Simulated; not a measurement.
# V2O2, PBE: a self-consistent calculation at fixed positions

Program: an electronic-structure code (development build), plane waves with its own PAW datasets. The cell is a known structure type with other elements put in, at an estimated volume. It was generated, and needn't be a real material.

## Input

Lengths are in Å, energies in eV and positions fractional. Keys for the starting density, mixing and convergence are left out.

```yaml
crystal:
  lattice:
    - [2.21850698, 2.21850698, 0.0]
    - [-2.21850698, 2.21850698, 0.0]
    - [0.0, 0.0, 4.43701397]
  atoms:
    - { symbol: V, position: [0.0, 0.0, 0.0], spin: 3.0 }
    - { symbol: V, position: [0.5, 0.5, 0.5], spin: 3.0 }
    - { symbol: O, position: [0.0, 0.0, 0.5] }
    - { symbol: O, position: [0.5, 0.5, 0.0] }
kpoints:
  mp_grid: { grid: [6, 6, 4], shift: [0.0, 0.0, 0.0] }
magnetization:
  spin_polarized: true
scf:
  occupations: { method: fermi_dirac, width: 0.0219 }
hamiltonian:
  pseudopotentials: { kind: paw }
  xc: pbe
basis:
  ecutwfc: 420
```

## Result

- Free energy: -6960.8616 eV per cell, -1740.2154 eV per atom (its zero depends on the PAW datasets)
- Energy extrapolated to zero smearing: -6960.8603 eV per cell
- Valence electrons: 38
- k-points at the start of the run: 76 (the crystal's symmetry wasn't imposed)
- Spin: collinear
- Total spin moment of the cell: about 0.0 μB

Electrons near each atom are the smooth valence density's integral over a sphere (radii in Å: V 1.40, O 0.95). The spheres may overlap, only waves up to 11 Å⁻¹ are summed, and the values aren't ionic charges. The spin moments are the program's own, from other spheres that don't overlap.

| Atom | Electrons | Spin moment, μB |
|---|---|---|
| V 1 | 12.15 | -2.06 |
| V 2 | 12.15 | 2.06 |
| O 3 | 5.68 | 0.02 |
| O 4 | 5.68 | -0.02 |

Long-wave Fourier components of the smooth valence density, as its integral over the cell times exp(-iG·r), in electrons:

| h k l | d, Å | Re | Im |
|---|---|---|---|
| 0 1 1 | 2.562 | 6.94 | 0.00 |
| 0 1 -1 | 2.562 | 6.94 | 0.00 |
| 1 0 1 | 2.562 | 6.94 | 0.00 |
| 1 0 -1 | 2.562 | 6.94 | 0.00 |
| 0 0 2 | 2.219 | 19.8 | 0.00 |
| 1 1 0 | 2.219 | 19.8 | 0.00 |
| 1 -1 0 | 2.219 | 19.8 | 0.00 |
| 1 1 2 | 1.569 | 12.2 | 0.00 |
| 1 1 -2 | 1.569 | 12.2 | 0.00 |
| 1 -1 2 | 1.569 | 12.2 | 0.00 |
| 1 -1 -2 | 1.569 | 12.2 | 0.00 |
| 0 2 0 | 1.569 | 12.2 | 0.00 |
| 2 0 0 | 1.569 | 12.2 | 0.00 |
| 0 1 3 | 1.338 | 3.29 | 0.00 |

This state isn't known to be the ground state.
